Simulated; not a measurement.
# Pd2TaCu6S4K2, r2SCAN: a self-consistent calculation at fixed positions

Program: an electronic-structure code (development build), plane waves with its own PAW datasets. The cell is a stack of two films. It was generated, and needn't be a real material.

## Input

Lengths are in Å, energies in eV and positions fractional. Keys for the starting density, mixing and convergence are left out.

```yaml
crystal:
  lattice:
    - [3.400726, -0.026084, -0.013757]
    - [-0.661575, -7.514782, -0.023145]
    - [-0.044701, 0.037989, 11.30782]
  atoms:
    - { symbol: Pd, position: [0.627937, 0.463578, 0.076567] }
    - { symbol: Pd, position: [0.22325, 0.780516, 0.068155] }
    - { symbol: Ta, position: [0.933602, 0.112285, 0.08352] }
    - { symbol: Cu, position: [0.992685, 0.354513, 0.682101] }
    - { symbol: Cu, position: [0.018755, 0.107124, 0.497053] }
    - { symbol: S, position: [0.978814, 0.183984, 0.882469] }
    - { symbol: S, position: [0.893039, 0.25158, 0.286926] }
    - { symbol: Cu, position: [0.523411, 0.414249, 0.865638] }
    - { symbol: Cu, position: [0.46649, 0.016068, 0.293432] }
    - { symbol: K, position: [0.952083, 0.77573, 0.76292] }
    - { symbol: K, position: [0.94202, 0.670363, 0.40213] }
    - { symbol: Cu, position: [0.499455, 0.170016, 0.726718] }
    - { symbol: Cu, position: [0.547083, 0.295003, 0.44364] }
    - { symbol: S, position: [0.537987, 0.507633, 0.618076] }
    - { symbol: S, position: [0.457743, 0.958886, 0.535307] }
kpoints:
  mp_grid: { grid: [5, 3, 2], shift: [0.0, 0.0, 0.5] }
magnetization:
  spin_polarized: false
scf:
  occupations: { method: fermi_dirac, width: 0.0396 }
  lower_state_search: "off"
hamiltonian:
  pseudopotentials: { kind: paw }
  xc: r2scan
basis:
  ecutwfc: 500
```

## Result

- Free energy: -70410.4429 eV per cell, -4694.0295 eV per atom (its zero depends on the PAW datasets)
- Energy extrapolated to zero smearing: -70410.4246 eV per cell
- Valence electrons: 205
- k-points at the start of the run: 15
- Spin: not polarised

Electrons near each atom are the smooth valence density's integral over a sphere (radii in Å: Pd 1.40, Ta 1.40, Cu 1.40, S 1.32, K 1.40). The spheres may overlap, only waves up to 11 Å⁻¹ are summed, and the values aren't ionic charges.

| Atom | Electrons |
|---|---|
| Pd 1 | 17.11 |
| Pd 2 | 17.05 |
| Ta 3 | 10.90 |
| Cu 4 | 19.15 |
| Cu 5 | 19.28 |
| S 6 | 5.57 |
| S 7 | 5.52 |
| Cu 8 | 18.53 |
| Cu 9 | 18.45 |
| K 10 | 7.86 |
| K 11 | 7.87 |
| Cu 12 | 18.73 |
| Cu 13 | 18.76 |
| S 14 | 5.52 |
| S 15 | 5.69 |

Long-wave Fourier components of the smooth valence density, as its integral over the cell times exp(-iG·r), in electrons:

| h k l | d, Å | Re | Im |
|---|---|---|---|
| 0 0 1 | 11.307 | -10.2 | 9.96 |
| 0 1 0 | 7.519 | 4.19 | -58.3 |
| 0 1 -1 | 6.281 | -44.1 | 50.3 |
| 0 1 1 | 6.242 | 1.26 | 2.15 |
| 0 0 2 | 5.654 | 6.44 | -5.80 |
| 0 1 -2 | 4.534 | -14.4 | 5.05 |
| 0 1 2 | 4.504 | 3.42 | 9.04 |
| 0 0 3 | 3.769 | 2.14 | -48.9 |
| 0 2 0 | 3.760 | -6.55 | 4.75 |
| 0 2 -1 | 3.575 | 22.3 | 33.5 |
| 0 2 1 | 3.561 | -4.48 | 0.43 |
| 1 0 0 | 3.390 | -19.7 | 7.92 |
| 0 1 -3 | 3.379 | 4.22 | -1.45 |
| 0 1 3 | 3.361 | -6.06 | 15.3 |

This state isn't known to be the ground state.
